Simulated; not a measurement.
# ONCPH4, a composed functional: a self-consistent calculation at fixed positions

Program: an electronic-structure code (development build), plane waves with its own PAW datasets. The system is an isolated atom, molecule or cluster in a periodic box.

## Input

Lengths are in Å, energies in eV and positions fractional. Keys for the starting density, mixing and convergence are left out.

```yaml
crystal:
  lattice:
    - [13.392225, 0.0, 0.0]
    - [0.0, 14.342121, 0.0]
    - [0.0, 0.0, 14.10155]
  atoms:
    - { symbol: O, position: [0.423678744, 0.401323948, 0.394251333] }
    - { symbol: "N", position: [0.457907853, 0.387638266, 0.463344545] }
    - { symbol: C, position: [0.477500451, 0.455244709, 0.539533046] }
    - { symbol: P, position: [0.584866963, 0.521876884, 0.506651778] }
    - { symbol: H, position: [0.415133037, 0.498221285, 0.549673162] }
    - { symbol: H, position: [0.488663361, 0.418424821, 0.605748667] }
    - { symbol: H, position: [0.548669843, 0.612361734, 0.53233651] }
    - { symbol: H, position: [0.572447654, 0.523874972, 0.420724611] }
kpoints:
  mp_grid: { grid: [1, 1, 1], shift: [0.0, 0.0, 0.0] }
magnetization:
  spin_polarized: false
scf:
  occupations: { method: fermi_dirac, width: 0.035 }
  lower_state_search: "off"
hamiltonian:
  pseudopotentials: { kind: paw }
  xc: { exchange: r2scan, correlation: pbesol }
basis:
  ecutwfc: 500
```

## Result

- Free energy: -2029.5331 eV per cell, -253.6916 eV per atom (its zero depends on the PAW datasets)
- Energy extrapolated to zero smearing: -2029.5331 eV per cell
- Valence electrons: 24
- k-points at the start of the run: 1
- Spin: not polarised

Electrons near each atom are the smooth valence density's integral over a sphere (radii in Å: O 0.95, N 1.02, C 1.06, P 1.39, H 0.66). The spheres may overlap, only waves up to 11 Å⁻¹ are summed, and the values aren't ionic charges.

| Atom | Electrons |
|---|---|
| O 1 | 6.30 |
| N 2 | 6.21 |
| C 3 | 4.76 |
| P 4 | 5.44 |
| H 5 | 0.94 |
| H 6 | 0.90 |
| H 7 | 0.74 |
| H 8 | 0.93 |

Long-wave Fourier components of the smooth valence density, as its integral over the cell times exp(-iG·r), in electrons:

| h k l | d, Å | Re | Im |
|---|---|---|---|
| 0 1 0 | 14.342 | -20.5 | -6.84 |
| 0 0 1 | 14.102 | -21.5 | -3.05 |
| 1 0 0 | 13.392 | -21.5 | -1.93 |
| 0 1 1 | 10.055 | 16.0 | 8.02 |
| 0 1 -1 | 10.055 | 20.8 | 3.60 |
| 1 1 0 | 9.788 | 15.2 | 7.54 |
| 1 -1 0 | 9.788 | 21.4 | -5.12 |
| 1 0 1 | 9.711 | 17.6 | 3.96 |
| 1 0 -1 | 9.711 | 20.9 | -1.28 |
| 1 1 1 | 8.041 | -10.4 | -6.98 |
| 1 1 -1 | 8.041 | -17.1 | -5.35 |
| 1 -1 1 | 8.041 | -19.9 | 1.71 |
| 1 -1 -1 | 8.041 | -18.3 | 7.60 |
| 0 2 0 | 7.171 | 12.0 | 10.3 |

This state isn't known to be the ground state.
